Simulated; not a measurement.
# Au2Ir4S8, r2SCAN: a self-consistent calculation at fixed positions

Program: an electronic-structure code (development build), plane waves with its own PAW datasets. The cell is a known structure type with other elements put in, then strained and with its atoms displaced. It was generated, and needn't be a real material.

## Input

Lengths are in Å, energies in eV and positions fractional. Keys for the starting density, mixing and convergence are left out.

```yaml
crystal:
  lattice:
    - [0.000499, 7.042913, 0.002108]
    - [7.04532, 0.000499, -0.004135]
    - [3.525929, 3.520166, -5.151908]
  atoms:
    - { symbol: Au, position: [0.982294, 0.027111, 0.011469] }
    - { symbol: Au, position: [0.780446, 0.255175, 0.517075] }
    - { symbol: Ir, position: [0.829956, 0.576611, 0.784735] }
    - { symbol: Ir, position: [0.411022, 0.649576, 0.269516] }
    - { symbol: Ir, position: [0.348295, 0.636587, 0.730654] }
    - { symbol: Ir, position: [0.373314, 0.092224, 0.285842] }
    - { symbol: S, position: [0.607265, 0.384252, 0.253299] }
    - { symbol: S, position: [0.129391, 0.426906, 0.715048] }
    - { symbol: S, position: [0.195853, 0.389454, 0.201236] }
    - { symbol: S, position: [0.128521, 0.941338, 0.663762] }
    - { symbol: S, position: [0.086601, 0.882895, 0.251808] }
    - { symbol: S, position: [0.647046, 0.386649, 0.756209] }
    - { symbol: S, position: [0.634093, 0.811617, 0.330589] }
    - { symbol: S, position: [0.571938, 0.794782, 0.839584] }
kpoints:
  mp_grid: { grid: [3, 3, 4], shift: [0.5, 0.0, 0.0] }
magnetization:
  spin_polarized: false
scf:
  occupations: { method: fermi_dirac }
  lower_state_search: "off"
hamiltonian:
  pseudopotentials: { kind: paw }
  xc: r2scan
basis:
  ecutwfc: 500
```

## Result

- Free energy: -81364.7468 eV per cell, -5811.7676 eV per atom (its zero depends on the PAW datasets)
- Energy extrapolated to zero smearing: -81364.6434 eV per cell
- Valence electrons: 154
- k-points at the start of the run: 19
- Spin: not polarised

Electrons near each atom are the smooth valence density's integral over a sphere (radii in Å: Au 1.40, Ir 1.40, S 1.32). The spheres may overlap, only waves up to 11 Å⁻¹ are summed, and the values aren't ionic charges.

| Atom | Electrons |
|---|---|
| Au 1 | 18.49 |
| Au 2 | 18.03 |
| Ir 3 | 16.41 |
| Ir 4 | 16.20 |
| Ir 5 | 16.24 |
| Ir 6 | 16.23 |
| S 7 | 5.46 |
| S 8 | 5.88 |
| S 9 | 5.38 |
| S 10 | 5.80 |
| S 11 | 5.74 |
| S 12 | 6.07 |
| S 13 | 6.01 |
| S 14 | 5.51 |

Long-wave Fourier components of the smooth valence density, as its integral over the cell times exp(-iG·r), in electrons:

| h k l | d, Å | Re | Im |
|---|---|---|---|
| 0 1 1 | 5.819 | -0.56 | -14.5 |
| 1 0 0 | 5.816 | -6.17 | -0.66 |
| 1 0 1 | 5.812 | -3.30 | 13.9 |
| 0 1 0 | 5.812 | -7.07 | 4.67 |
| 0 0 1 | 5.151 | -5.18 | -0.06 |
| 1 1 1 | 4.981 | 0.01 | 5.28 |
| 1 -1 0 | 4.981 | 0.57 | 6.22 |
| 1 -1 -1 | 3.583 | 26.3 | 8.45 |
| 1 1 2 | 3.582 | 27.4 | -10.5 |
| 1 1 0 | 3.580 | 29.2 | -17.9 |
| 1 -1 1 | 3.578 | 25.7 | -6.47 |
| 0 2 1 | 3.523 | 25.9 | 1.24 |
| 2 0 1 | 3.522 | 25.3 | -18.8 |
| 0 1 2 | 3.088 | 20.6 | -27.4 |

This state isn't known to be the ground state.
